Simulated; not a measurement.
# CsFeMo2O8, r2SCAN: a self-consistent calculation at fixed positions

Program: an electronic-structure code (development build), plane waves with its own PAW datasets. The cell is a known structure type with other elements put in, at an estimated volume. It was generated, and needn't be a real material.

## Input

Lengths are in Å, energies in eV and positions fractional. Keys for the starting density, mixing and convergence are left out.

```yaml
crystal:
  lattice:
    - [5.45075914, 0.0, 0.0]
    - [-2.72537957, 4.7204993, 0.0]
    - [0.0, 0.0, 7.89186717]
  atoms:
    - { symbol: Cs, position: [0.0, 0.0, 0.0] }
    - { symbol: Fe, position: [0.0, 0.0, 0.5] }
    - { symbol: Mo, position: [0.3333, 0.6667, 0.70401] }
    - { symbol: Mo, position: [0.6667, 0.3333, 0.29599] }
    - { symbol: O, position: [0.3333, 0.6667, 0.9182] }
    - { symbol: O, position: [0.6667, 0.3333, 0.0818] }
    - { symbol: O, position: [0.1585, 0.317, 0.6377] }
    - { symbol: O, position: [0.683, 0.8415, 0.6377] }
    - { symbol: O, position: [0.1585, 0.8415, 0.6377] }
    - { symbol: O, position: [0.317, 0.1585, 0.3623] }
    - { symbol: O, position: [0.8415, 0.683, 0.3623] }
    - { symbol: O, position: [0.8415, 0.1585, 0.3623] }
kpoints:
  mp_grid: { grid: [4, 4, 3], shift: [0.0, 0.0, 0.0] }
magnetization:
  spin_polarized: false
scf:
  occupations: { method: fermi_dirac }
  lower_state_search: "off"
hamiltonian:
  pseudopotentials: { kind: paw }
  xc: r2scan
basis:
  ecutwfc: 500
```

## Result

- Free energy: -24658.0371 eV per cell, -2054.8364 eV per atom (its zero depends on the PAW datasets)
- Energy extrapolated to zero smearing: -24657.9303 eV per cell
- Valence electrons: 101
- k-points at the start of the run: 17
- Spin: not polarised

Electrons near each atom are the smooth valence density's integral over a sphere (radii in Å: Cs 1.40, Fe 1.40, Mo 1.40, O 0.95). The spheres may overlap, only waves up to 11 Å⁻¹ are summed, and the values aren't ionic charges.

| Atom | Electrons |
|---|---|
| Cs 1 | 6.70 |
| Fe 2 | 17.43 |
| Mo 3 | 14.99 |
| Mo 4 | 14.99 |
| O 5 | 5.80 |
| O 6 | 5.80 |
| O 7 | 5.87 |
| O 8 | 5.87 |
| O 9 | 5.87 |
| O 10 | 5.87 |
| O 11 | 5.87 |
| O 12 | 5.87 |

Long-wave Fourier components of the smooth valence density, as its integral over the cell times exp(-iG·r), in electrons:

| h k l | d, Å | Re | Im |
|---|---|---|---|
| 0 0 1 | 7.892 | -27.0 | 0.00 |
| 1 0 0 | 4.721 | 10.6 | 0.00 |
| 0 1 0 | 4.721 | 10.6 | 0.00 |
| 1 -1 0 | 4.721 | 10.6 | 0.00 |
| 0 1 1 | 4.051 | -40.7 | 0.00 |
| 0 1 -1 | 4.051 | 11.8 | 0.00 |
| 1 0 1 | 4.051 | 11.8 | 0.00 |
| 1 0 -1 | 4.051 | -40.7 | 0.00 |
| 1 -1 1 | 4.051 | -40.7 | 0.00 |
| 1 -1 -1 | 4.051 | 11.8 | 0.00 |
| 0 0 2 | 3.946 | 2.16 | 0.00 |
| 0 1 2 | 3.027 | 24.6 | 0.00 |
| 0 1 -2 | 3.027 | 10.0 | 0.00 |
| 1 0 2 | 3.027 | 10.0 | 0.00 |

This state isn't known to be the ground state.
